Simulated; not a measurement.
# CrK3O8, PBE: a self-consistent calculation at fixed positions

Program: an electronic-structure code (development build), plane waves with its own PAW datasets. The cell is disordered. It was generated, and needn't be a real material.

## Input

Lengths are in Å, energies in eV and positions fractional. Keys for the starting density, mixing and convergence are left out.

```yaml
crystal:
  lattice:
    - [5.500564, 1.025191, -0.908987]
    - [-0.763764, 5.412915, 0.865559]
    - [-0.193265, -1.081953, 6.167996]
  atoms:
    - { symbol: Cr, position: [0.272413, 0.579534, 0.704664] }
    - { symbol: K, position: [0.157466, 0.032851, 0.394637] }
    - { symbol: K, position: [0.579583, 0.908344, 0.068739] }
    - { symbol: K, position: [0.660353, 0.41474, 0.434146] }
    - { symbol: O, position: [0.137784, 0.512063, 0.343856] }
    - { symbol: O, position: [0.587975, 0.036134, 0.666399] }
    - { symbol: O, position: [0.958725, 0.448793, 0.83816] }
    - { symbol: O, position: [0.159843, 0.06173, 0.820481] }
    - { symbol: O, position: [0.899384, 0.775361, 0.831354] }
    - { symbol: O, position: [0.767327, 0.875837, 0.513521] }
    - { symbol: O, position: [0.203396, 0.400104, 0.094192] }
    - { symbol: O, position: [0.953216, 0.603408, 0.088533] }
kpoints:
  mp_grid: { grid: [3, 3, 3], shift: [0.5, 0.5, 0.0] }
magnetization:
  spin_polarized: false
scf:
  occupations: { method: fermi_dirac }
  lower_state_search: "off"
hamiltonian:
  pseudopotentials: { kind: paw }
  xc: pbe
basis:
  ecutwfc: 420
```

## Result

- Free energy: -12503.5729 eV per cell, -1041.9644 eV per atom (its zero depends on the PAW datasets)
- Energy extrapolated to zero smearing: -12503.3175 eV per cell
- Valence electrons: 89
- k-points at the start of the run: 14
- Spin: not polarised

Electrons near each atom are the smooth valence density's integral over a sphere (radii in Å: Cr 1.40, K 1.40, O 0.95). The spheres may overlap, only waves up to 11 Å⁻¹ are summed, and the values aren't ionic charges.

| Atom | Electrons |
|---|---|
| Cr 1 | 12.63 |
| K 2 | 7.90 |
| K 3 | 7.89 |
| K 4 | 7.88 |
| O 5 | 5.44 |
| O 6 | 5.34 |
| O 7 | 5.32 |
| O 8 | 5.28 |
| O 9 | 5.25 |
| O 10 | 5.36 |
| O 11 | 5.32 |
| O 12 | 5.36 |

Long-wave Fourier components of the smooth valence density, as its integral over the cell times exp(-iG·r), in electrons:

| h k l | d, Å | Re | Im |
|---|---|---|---|
| 0 0 1 | 6.113 | -3.70 | 10.5 |
| 0 1 0 | 5.534 | -7.51 | 9.14 |
| 1 0 0 | 5.530 | 11.1 | -7.96 |
| 1 0 -1 | 4.637 | 3.62 | -2.19 |
| 0 1 -1 | 4.117 | 3.32 | 1.98 |
| 0 1 1 | 4.088 | -8.19 | 4.56 |
| 1 1 0 | 3.943 | -15.8 | 12.4 |
| 1 -1 0 | 3.881 | -4.99 | 7.77 |
| 1 0 1 | 3.716 | 8.94 | -1.26 |
| 1 1 -1 | 3.587 | -9.60 | -5.34 |
| 1 -1 -1 | 3.522 | 0.45 | 5.30 |
| 1 1 1 | 3.094 | -21.5 | 2.33 |
| 1 -1 1 | 3.076 | -8.43 | -0.70 |
| 0 0 2 | 3.056 | -2.69 | 2.50 |

This state isn't known to be the ground state.
